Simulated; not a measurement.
# SeO3Cd, a composed functional: a self-consistent calculation at fixed positions

Program: an electronic-structure code (development build), plane waves with its own PAW datasets. The system is an isolated atom, molecule or cluster in a periodic box.

## Input

Lengths are in Å, energies in eV and positions fractional. Keys for the starting density, mixing and convergence are left out.

```yaml
crystal:
  lattice:
    - [12.348612, 0.0, 0.0]
    - [0.0, 10.260356, 0.0]
    - [0.0, 0.0, 11.48691]
  atoms:
    - { symbol: Se, position: [0.542734648, 0.541397975, 0.496604552] }
    - { symbol: O, position: [0.532658213, 0.593192739, 0.363369016] }
    - { symbol: O, position: [0.471137685, 0.407197031, 0.50016902] }
    - { symbol: O, position: [0.661987324, 0.49269019, 0.508576375] }
    - { symbol: Cd, position: [0.338012676, 0.406807261, 0.636630984] }
kpoints:
  mp_grid: { grid: [1, 1, 1], shift: [0, 0, 0] }
magnetization:
  spin_polarized: false
scf:
  occupations: { method: fermi_dirac, width: 0.0241 }
hamiltonian:
  pseudopotentials: { kind: paw }
  xc:
    exchange: hjs_pbesol
    correlation: pbesol
    exx: { coeff: 0.306, omega: 0.276 }
basis:
  ecutwfc: 420
```

## Result

- Free energy: -15332.5771 eV per cell, -3066.5154 eV per atom (its zero depends on the PAW datasets)
- Valence electrons: 54
- k-points at the start of the run: 1
- Spin: not polarised

Electrons near each atom are the smooth valence density's integral over a sphere (radii in Å: Se 1.40, O 0.95, Cd 1.40). The spheres may overlap, only waves up to 11 Å⁻¹ are summed, and the values aren't ionic charges.

| Atom | Electrons |
|---|---|
| Se 1 | 17.82 |
| O 2 | 5.71 |
| O 3 | 5.79 |
| O 4 | 5.82 |
| Cd 5 | 18.45 |

Long-wave Fourier components of the smooth valence density, as its integral over the cell times exp(-iG·r), in electrons:

| h k l | d, Å | Re | Im |
|---|---|---|---|
| 1 0 0 | 12.349 | -39.9 | -6.76 |
| 0 0 1 | 11.487 | -43.7 | 9.66 |
| 0 1 0 | 10.260 | -46.4 | -6.80 |
| 1 0 1 | 8.411 | 46.0 | -1.18 |
| 1 0 -1 | 8.411 | 20.8 | 4.26 |
| 1 1 0 | 7.892 | 23.9 | 5.98 |
| 1 -1 0 | 7.892 | 45.1 | 2.23 |
| 0 1 1 | 7.652 | 48.3 | -3.52 |
| 0 1 -1 | 7.652 | 27.8 | 12.1 |
| 1 1 1 | 6.505 | -38.5 | -4.69 |
| 1 1 -1 | 6.505 | -5.46 | 2.48 |
| 1 -1 1 | 6.505 | -40.1 | 9.22 |
| 1 -1 -1 | 6.505 | -32.6 | -6.76 |
| 2 0 0 | 6.174 | 12.2 | 3.33 |

This state isn't known to be the ground state.
